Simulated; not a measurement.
# Si4Gd4Co2, r2SCAN: a self-consistent calculation at fixed positions

Program: an electronic-structure code (development build), plane waves with its own PAW datasets. The cell is strained, with displaced atoms. It was generated, and needn't be a real material.

## Input

Lengths are in Å, energies in eV and positions fractional. Keys for the starting density, mixing and convergence are left out.

```yaml
crystal:
  lattice:
    - [0.037487, 4.127199, 0.111013]
    - [5.277802, -2.016038, 0.032014]
    - [-0.508047, 1.825325, -9.061647]
  atoms:
    - { symbol: Si, position: [0.302666, 0.264456, 0.558889] }
    - { symbol: Si, position: [0.606631, 0.723335, 0.451394] }
    - { symbol: Gd, position: [0.16894, 0.320983, 0.909676] }
    - { symbol: Gd, position: [0.83228, 0.715717, 0.115203] }
    - { symbol: Gd, position: [0.002354, 0.675263, 0.644497] }
    - { symbol: Gd, position: [0.003824, 0.316674, 0.331173] }
    - { symbol: Co, position: [0.301077, 0.968243, 0.376783] }
    - { symbol: Co, position: [0.700554, 0.06934, 0.602632] }
    - { symbol: Si, position: [0.455344, 0.862383, 0.882189] }
    - { symbol: Si, position: [0.47729, 0.115888, 0.127143] }
kpoints:
  mp_grid: { grid: [5, 4, 2], shift: [0.0, 0.0, 0.5] }
magnetization:
  spin_polarized: false
scf:
  occupations: { method: fermi_dirac }
  lower_state_search: standard
hamiltonian:
  pseudopotentials: { kind: paw }
  xc: r2scan
basis:
  ecutwfc: 500
```

## Result

- Free energy: -50177.1917 eV per cell, -5017.7192 eV per atom (its zero depends on the PAW datasets)
- Energy extrapolated to zero smearing: -50176.9063 eV per cell
- Valence electrons: 122
- k-points at the start of the run: 20
- Spin: not polarised

Electrons near each atom are the smooth valence density's integral over a sphere (radii in Å: Si 1.40, Gd 1.40, Co 1.39). The spheres may overlap, only waves up to 11 Å⁻¹ are summed, and the values aren't ionic charges.

| Atom | Electrons |
|---|---|
| Si 1 | 3.68 |
| Si 2 | 3.64 |
| Gd 3 | 15.84 |
| Gd 4 | 15.90 |
| Gd 5 | 15.98 |
| Gd 6 | 16.00 |
| Co 7 | 16.90 |
| Co 8 | 16.89 |
| Si 9 | 3.28 |
| Si 10 | 3.46 |

Long-wave Fourier components of the smooth valence density, as its integral over the cell times exp(-iG·r), in electrons:

| h k l | d, Å | Re | Im |
|---|---|---|---|
| 0 0 1 | 9.098 | -18.3 | -5.05 |
| 0 1 0 | 5.282 | 10.1 | -2.41 |
| 0 1 -1 | 4.721 | -18.6 | 4.94 |
| 0 0 2 | 4.549 | 5.23 | -2.48 |
| 0 1 1 | 4.429 | -18.8 | -2.23 |
| 1 0 0 | 3.835 | 23.0 | -1.95 |
| 1 -1 0 | 3.757 | -10.2 | 0.86 |
| 1 -1 1 | 3.724 | 18.4 | -0.53 |
| 1 0 1 | 3.719 | -1.39 | -2.97 |
| 0 1 -2 | 3.579 | -23.6 | -1.43 |
| 1 0 -1 | 3.374 | 5.71 | -0.94 |
| 0 1 2 | 3.328 | 32.0 | -0.99 |
| 1 -1 -1 | 3.266 | 33.1 | 6.02 |
| 1 -1 2 | 3.202 | -9.53 | 3.44 |

This state isn't known to be the ground state.
